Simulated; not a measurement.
# C8Sc6Rh2, PBEsol: a self-consistent calculation at fixed positions

Program: an electronic-structure code (development build), plane waves with its own PAW datasets. The cell is a slab in vacuum. It was generated, and needn't be a real material.

## Input

Lengths are in Å, energies in eV and positions fractional. Keys for the starting density, mixing and convergence are left out.

```yaml
crystal:
  lattice:
    - [5.749442, 0.0, 0.0]
    - [0.909841, -6.635665, 0.0]
    - [0.0, 0.0, 18.009811]
  atoms:
    - { symbol: C, position: [0.131538, 0.524607, 0.251215] }
    - { symbol: C, position: [0.101948, 0.279596, 0.022195] }
    - { symbol: C, position: [0.150601, 0.84346, 0.088888] }
    - { symbol: C, position: [0.966647, 0.771501, 0.053157] }
    - { symbol: Sc, position: [0.690337, 0.645365, 0.255723] }
    - { symbol: Sc, position: [0.568387, 0.712872, 0.087049] }
    - { symbol: Sc, position: [0.843848, 0.11217, 0.105213] }
    - { symbol: Sc, position: [0.44343, 0.256602, 0.2465] }
    - { symbol: C, position: [0.591464, 0.922305, 0.183266] }
    - { symbol: C, position: [0.798363, 0.955094, 0.231264] }
    - { symbol: C, position: [0.694805, 0.389164, 0.156975] }
    - { symbol: C, position: [0.502881, 0.376872, 0.106053] }
    - { symbol: Rh, position: [0.970361, 0.228634, 0.246512] }
    - { symbol: Rh, position: [0.358448, 0.102125, 0.106282] }
    - { symbol: Sc, position: [0.203565, 0.851802, 0.221481] }
    - { symbol: Sc, position: [0.114742, 0.517064, 0.125112] }
kpoints:
  mp_grid: { grid: [3, 3, 1], shift: [0.0, 0.5, 0.0] }
magnetization:
  spin_polarized: false
scf:
  occupations: { method: fermi_dirac }
  lower_state_search: "off"
hamiltonian:
  pseudopotentials: { kind: paw }
  xc: pbesol
basis:
  ecutwfc: 420
```

## Result

- Free energy: -27312.6898 eV per cell, -1707.0431 eV per atom (its zero depends on the PAW datasets)
- Energy extrapolated to zero smearing: -27312.4961 eV per cell
- Valence electrons: 132
- k-points at the start of the run: 5
- Spin: not polarised

Electrons near each atom are the smooth valence density's integral over a sphere (radii in Å: C 1.06, Sc 1.40, Rh 1.40). The spheres may overlap, only waves up to 11 Å⁻¹ are summed, and the values aren't ionic charges.

| Atom | Electrons |
|---|---|
| C 1 | 3.50 |
| C 2 | 3.19 |
| C 3 | 4.12 |
| C 4 | 3.96 |
| Sc 5 | 9.62 |
| Sc 6 | 9.67 |
| Sc 7 | 9.83 |
| Sc 8 | 9.59 |
| C 9 | 4.01 |
| C 10 | 3.86 |
| C 11 | 4.01 |
| C 12 | 3.99 |
| Rh 13 | 16.22 |
| Rh 14 | 16.47 |
| Sc 15 | 9.73 |
| Sc 16 | 9.88 |

Long-wave Fourier components of the smooth valence density, as its integral over the cell times exp(-iG·r), in electrons:

| h k l | d, Å | Re | Im |
|---|---|---|---|
| 0 0 1 | 18.010 | 59.0 | -100 |
| 0 0 2 | 9.005 | -37.3 | -66.2 |
| 0 1 0 | 6.636 | 8.87 | -13.3 |
| 0 1 1 | 6.226 | -3.97 | -8.52 |
| 0 1 -1 | 6.226 | 19.2 | 2.52 |
| 0 0 3 | 6.003 | -27.6 | -0.08 |
| 1 0 0 | 5.696 | 4.22 | -5.32 |
| 1 0 1 | 5.431 | -3.40 | -10.3 |
| 1 0 -1 | 5.431 | 0.17 | -2.98 |
| 0 1 2 | 5.342 | -1.89 | -1.16 |
| 0 1 -2 | 5.342 | 5.09 | 18.0 |
| 1 0 2 | 4.814 | -12.5 | 0.55 |
| 1 0 -2 | 4.814 | 1.74 | -9.58 |
| 1 1 0 | 4.645 | -6.64 | -10.2 |

This state isn't known to be the ground state.
